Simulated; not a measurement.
# Ga2O5La2, PBE: a self-consistent calculation at fixed positions

Program: an electronic-structure code (development build), plane waves with its own PAW datasets. The cell is a crystal's, with a point defect. It was generated, and needn't be a real material.

## Input

Lengths are in Å, energies in eV and positions fractional. Keys for the starting density, mixing and convergence are left out.

```yaml
crystal:
  lattice:
    - [2.832943, 1.604494, 4.579235]
    - [-2.827891, 1.604617, 4.576065]
    - [0.002632, -3.252514, 4.593164]
  atoms:
    - { symbol: Ga, position: [0.002489, 0.045357, 0.971024] }
    - { symbol: Ga, position: [0.513894, 0.500929, 0.502524] }
    - { symbol: O, position: [0.285868, 0.808457, 0.650491] }
    - { symbol: O, position: [0.684283, 0.248733, 0.822546] }
    - { symbol: O, position: [0.19737, 0.315995, 0.733513] }
    - { symbol: O, position: [0.768199, 0.177193, 0.275347] }
    - { symbol: O, position: [0.32175, 0.730669, 0.210342] }
    - { symbol: La, position: [0.249109, 0.24743, 0.240242] }
    - { symbol: La, position: [0.74333, 0.759103, 0.756764] }
kpoints:
  mp_grid: { grid: [4, 4, 4], shift: [0.5, 0.5, 0.0] }
magnetization:
  spin_polarized: false
scf:
  occupations: { method: fermi_dirac }
  lower_state_search: "off"
hamiltonian:
  pseudopotentials: { kind: paw }
  xc: pbe
total_charge: -2
basis:
  ecutwfc: 420
```

## Result

- Free energy: -22884.1531 eV per cell, -2542.6837 eV per atom (its zero depends on the PAW datasets)
- Energy extrapolated to zero smearing: -22884.0695 eV per cell
- Valence electrons: 80
- k-points at the start of the run: 32
- Spin: not polarised

Electrons near each atom are the smooth valence density's integral over a sphere (radii in Å: Ga 1.40, O 0.95, La 1.40). The spheres may overlap, only waves up to 11 Å⁻¹ are summed, and the values aren't ionic charges.

| Atom | Electrons |
|---|---|
| Ga 1 | 13.20 |
| Ga 2 | 12.94 |
| O 3 | 5.75 |
| O 4 | 5.78 |
| O 5 | 5.79 |
| O 6 | 5.76 |
| O 7 | 5.71 |
| La 8 | 8.42 |
| La 9 | 8.39 |

Long-wave Fourier components of the smooth valence density, as its integral over the cell times exp(-iG·r), in electrons:

| h k l | d, Å | Re | Im |
|---|---|---|---|
| 1 0 0 | 4.605 | -3.45 | -3.92 |
| 0 1 0 | 4.602 | 1.52 | -7.46 |
| 0 0 1 | 4.589 | -0.30 | 5.87 |
| 1 1 1 | 4.583 | -0.32 | -5.12 |
| 1 0 1 | 3.993 | 12.8 | 4.18 |
| 0 1 1 | 3.989 | 13.2 | -5.74 |
| 1 1 0 | 3.955 | 21.6 | -4.33 |
| 1 -1 0 | 2.830 | 12.1 | 7.00 |
| 1 1 2 | 2.814 | 13.1 | -1.22 |
| 0 1 -1 | 2.811 | 17.7 | -4.41 |
| 1 0 -1 | 2.811 | 19.1 | 0.33 |
| 2 1 1 | 2.809 | 21.0 | -4.03 |
| 1 2 1 | 2.807 | 20.9 | -3.92 |
| 1 -1 1 | 2.409 | 2.51 | 6.59 |

This state isn't known to be the ground state.
